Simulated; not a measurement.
# CoS4Pd2Ge, r2SCAN: a self-consistent calculation at fixed positions

Program: an electronic-structure code (development build), plane waves with its own PAW datasets. The cell is a known structure type with other elements put in, at an estimated volume. It was generated, and needn't be a real material.

## Input

Lengths are in Å, energies in eV and positions fractional. Keys for the starting density, mixing and convergence are left out.

```yaml
crystal:
  lattice:
    - [0.0, 5.323995, 0.0]
    - [5.323995, 0.0, 0.0]
    - [2.661998, 2.661998, -5.263424]
  atoms:
    - { symbol: Co, position: [0.0, 0.0, 0.0] }
    - { symbol: S, position: [0.387, 0.387, 0.736] }
    - { symbol: S, position: [0.613, 0.123, 0.264] }
    - { symbol: S, position: [0.877, 0.877, 0.736] }
    - { symbol: S, position: [0.123, 0.613, 0.264] }
    - { symbol: Pd, position: [0.75, 0.25, 0.5] }
    - { symbol: Pd, position: [0.25, 0.75, 0.5] }
    - { symbol: Ge, position: [0.5, 0.5, 0.0] }
kpoints:
  mp_grid: { grid: [4, 4, 4], shift: [0.0, 0.0, 0.0] }
magnetization:
  spin_polarized: false
scf:
  occupations: { method: fermi_dirac }
  lower_state_search: "off"
hamiltonian:
  pseudopotentials: { kind: paw }
  xc: r2scan
basis:
  ecutwfc: 500
```

## Result

- Free energy: -27029.7095 eV per cell, -3378.7137 eV per atom (its zero depends on the PAW datasets)
- Energy extrapolated to zero smearing: -27029.5855 eV per cell
- Valence electrons: 91
- k-points at the start of the run: 13
- Spin: not polarised

Electrons near each atom are the smooth valence density's integral over a sphere (radii in Å: Co 1.39, S 1.32, Pd 1.40, Ge 1.40). The spheres may overlap, only waves up to 11 Å⁻¹ are summed, and the values aren't ionic charges.

| Atom | Electrons |
|---|---|
| Co 1 | 16.48 |
| S 2 | 5.60 |
| S 3 | 5.60 |
| S 4 | 5.60 |
| S 5 | 5.60 |
| Pd 6 | 17.77 |
| Pd 7 | 17.77 |
| Ge 8 | 13.16 |

Long-wave Fourier components of the smooth valence density, as its integral over the cell times exp(-iG·r), in electrons:

| h k l | d, Å | Re | Im |
|---|---|---|---|
| 0 0 1 | 5.263 | -5.21 | 0.00 |
| 0 1 0 | 4.751 | 2.85 | 0.00 |
| 1 0 1 | 4.751 | 2.85 | 0.00 |
| 0 1 1 | 4.751 | 2.85 | 0.00 |
| 1 0 0 | 4.751 | 2.85 | 0.00 |
| 1 -1 0 | 3.765 | -2.44 | 0.00 |
| 1 1 1 | 3.765 | -2.44 | 0.00 |
| 1 -1 1 | 3.062 | 46.0 | 10.6 |
| 1 1 0 | 3.062 | 46.0 | 10.6 |
| 1 1 2 | 3.062 | 46.0 | -10.6 |
| 1 -1 -1 | 3.062 | 46.0 | -10.6 |
| 1 0 2 | 2.930 | 3.25 | 0.00 |
| 0 1 2 | 2.930 | 3.25 | 0.00 |
| 0 1 -1 | 2.930 | 3.25 | 0.00 |

This state isn't known to be the ground state.
